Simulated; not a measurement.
# PtK2Br6Cl, r2SCAN: a self-consistent calculation at fixed positions

Program: an electronic-structure code (development build), plane waves with its own PAW datasets. The cell is a crystal's, with a point defect. It was generated, and needn't be a real material.

## Input

Lengths are in Å, energies in eV and positions fractional. Keys for the starting density, mixing and convergence are left out.

```yaml
crystal:
  lattice:
    - [-0.085039, 5.285115, 5.399483]
    - [5.214372, -0.129187, 5.443632]
    - [5.18355, 5.298442, -0.098366]
  atoms:
    - { symbol: Pt, position: [0.014917, 0.012633, 0.977666] }
    - { symbol: K, position: [0.271792, 0.220784, 0.269245] }
    - { symbol: K, position: [0.73892, 0.747343, 0.762267] }
    - { symbol: Br, position: [0.778995, 0.238358, 0.234264] }
    - { symbol: Br, position: [0.250552, 0.740319, 0.234943] }
    - { symbol: Br, position: [0.239491, 0.75969, 0.764725] }
    - { symbol: Br, position: [0.76611, 0.247755, 0.767302] }
    - { symbol: Br, position: [0.229848, 0.254884, 0.753329] }
    - { symbol: Br, position: [0.766976, 0.748922, 0.242902] }
    - { symbol: Cl, position: [0.595113, 0.429554, 0.521719] }
kpoints:
  mp_grid: { grid: [3, 3, 3], shift: [0.5, 0.0, 0.5] }
magnetization:
  spin_polarized: false
scf:
  occupations: { method: fermi_dirac }
  lower_state_search: "off"
hamiltonian:
  pseudopotentials: { kind: paw }
  xc: r2scan
total_charge: 2
basis:
  ecutwfc: 500
```

## Result

- Free energy: -33476.0256 eV per cell, -3347.6026 eV per atom (its zero depends on the PAW datasets)
- Energy extrapolated to zero smearing: -33475.8590 eV per cell
- Valence electrons: 83
- k-points at the start of the run: 14
- Spin: not polarised

Electrons near each atom are the smooth valence density's integral over a sphere (radii in Å: Pt 1.40, K 1.40, Br 1.40, Cl 1.28). The spheres may overlap, only waves up to 11 Å⁻¹ are summed, and the values aren't ionic charges.

| Atom | Electrons |
|---|---|
| Pt 1 | 16.81 |
| K 2 | 7.75 |
| K 3 | 7.75 |
| Br 4 | 5.96 |
| Br 5 | 5.84 |
| Br 6 | 5.95 |
| Br 7 | 6.09 |
| Br 8 | 5.93 |
| Br 9 | 5.85 |
| Cl 10 | 6.06 |

Long-wave Fourier components of the smooth valence density, as its integral over the cell times exp(-iG·r), in electrons:

| h k l | d, Å | Re | Im |
|---|---|---|---|
| 0 1 0 | 6.260 | 11.9 | -3.50 |
| 0 0 1 | 6.209 | 12.1 | 2.92 |
| 1 0 0 | 6.195 | 12.5 | 1.67 |
| 1 1 1 | 6.062 | 13.8 | 1.00 |
| 1 1 0 | 5.469 | 16.4 | -5.08 |
| 1 0 1 | 5.354 | 15.6 | -0.83 |
| 0 1 1 | 5.240 | 16.2 | 2.71 |
| 0 1 -1 | 3.878 | 20.0 | 1.87 |
| 1 0 -1 | 3.804 | 20.5 | -4.00 |
| 1 -1 0 | 3.787 | 18.8 | -4.17 |
| 2 1 1 | 3.776 | 19.5 | -6.22 |
| 1 2 1 | 3.764 | 20.7 | 0.48 |
| 1 1 2 | 3.704 | 20.7 | -1.25 |
| 1 1 -1 | 3.305 | 7.61 | -3.60 |

This state isn't known to be the ground state.
